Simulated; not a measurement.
# SiN3O6Rb, PBE: a self-consistent calculation at fixed positions

Program: an electronic-structure code (development build), plane waves with its own PAW datasets. The cell is a known structure type with other elements put in, at an estimated volume. It was generated, and needn't be a real material.

## Input

Lengths are in Å, energies in eV and positions fractional. Keys for the starting density, mixing and convergence are left out.

```yaml
crystal:
  lattice:
    - [3.682084, 2.12585, 2.971633]
    - [-3.682084, 2.12585, 2.971633]
    - [0.0, -4.251709, 2.971633]
  atoms:
    - { symbol: Si, position: [0.0123, 0.0122, 0.0123] }
    - { symbol: "N", position: [0.0294, 0.0757, 0.4633] }
    - { symbol: "N", position: [0.4633, 0.0294, 0.0757] }
    - { symbol: "N", position: [0.0757, 0.4633, 0.0294] }
    - { symbol: O, position: [0.8367, 0.0636, 0.5892] }
    - { symbol: O, position: [0.5892, 0.8367, 0.0636] }
    - { symbol: O, position: [0.0636, 0.5892, 0.8367] }
    - { symbol: O, position: [0.2325, 0.0682, 0.577] }
    - { symbol: O, position: [0.577, 0.2325, 0.0682] }
    - { symbol: O, position: [0.0682, 0.577, 0.2325] }
    - { symbol: Rb, position: [0.5476, 0.5475, 0.5476] }
kpoints:
  mp_grid: { grid: [4, 4, 4], shift: [0.5, 0.5, 0.5] }
magnetization:
  spin_polarized: false
scf:
  occupations: { method: fermi_dirac }
  lower_state_search: "off"
hamiltonian:
  pseudopotentials: { kind: paw }
  xc: pbe
basis:
  ecutwfc: 420
```

## Result

- Free energy: -8449.1476 eV per cell, -768.1043 eV per atom (its zero depends on the PAW datasets)
- Energy extrapolated to zero smearing: -8449.1241 eV per cell
- Valence electrons: 64
- k-points at the start of the run: 32
- Spin: not polarised

Electrons near each atom are the smooth valence density's integral over a sphere (radii in Å: Si 1.40, N 1.02, O 0.95, Rb 1.40). The spheres may overlap, only waves up to 11 Å⁻¹ are summed, and the values aren't ionic charges.

| Atom | Electrons |
|---|---|
| Si 1 | 2.89 |
| N 2 | 6.43 |
| N 3 | 6.43 |
| N 4 | 6.43 |
| O 5 | 6.09 |
| O 6 | 6.09 |
| O 7 | 6.09 |
| O 8 | 6.06 |
| O 9 | 6.06 |
| O 10 | 6.06 |
| Rb 11 | 7.46 |

Long-wave Fourier components of the smooth valence density, as its integral over the cell times exp(-iG·r), in electrons:

| h k l | d, Å | Re | Im |
|---|---|---|---|
| 0 0 1 | 5.187 | 3.84 | -1.67 |
| 0 1 0 | 5.187 | 3.84 | -1.67 |
| 1 0 0 | 5.187 | 3.84 | -1.67 |
| 0 1 -1 | 3.682 | -4.76 | 2.34 |
| 1 0 -1 | 3.682 | -4.76 | -2.33 |
| 1 -1 0 | 3.682 | -4.76 | 2.33 |
| 0 1 1 | 3.654 | -4.25 | 3.63 |
| 1 0 1 | 3.654 | -4.26 | 3.62 |
| 1 1 0 | 3.654 | -4.25 | 3.63 |
| 1 -1 -1 | 3.002 | -17.8 | -5.08 |
| 1 -1 1 | 3.002 | -17.8 | 5.09 |
| 1 1 -1 | 3.002 | -17.8 | 5.08 |
| 1 1 1 | 2.972 | -13.6 | 14.7 |
| 0 0 2 | 2.594 | 13.4 | -13.8 |

This state isn't known to be the ground state.
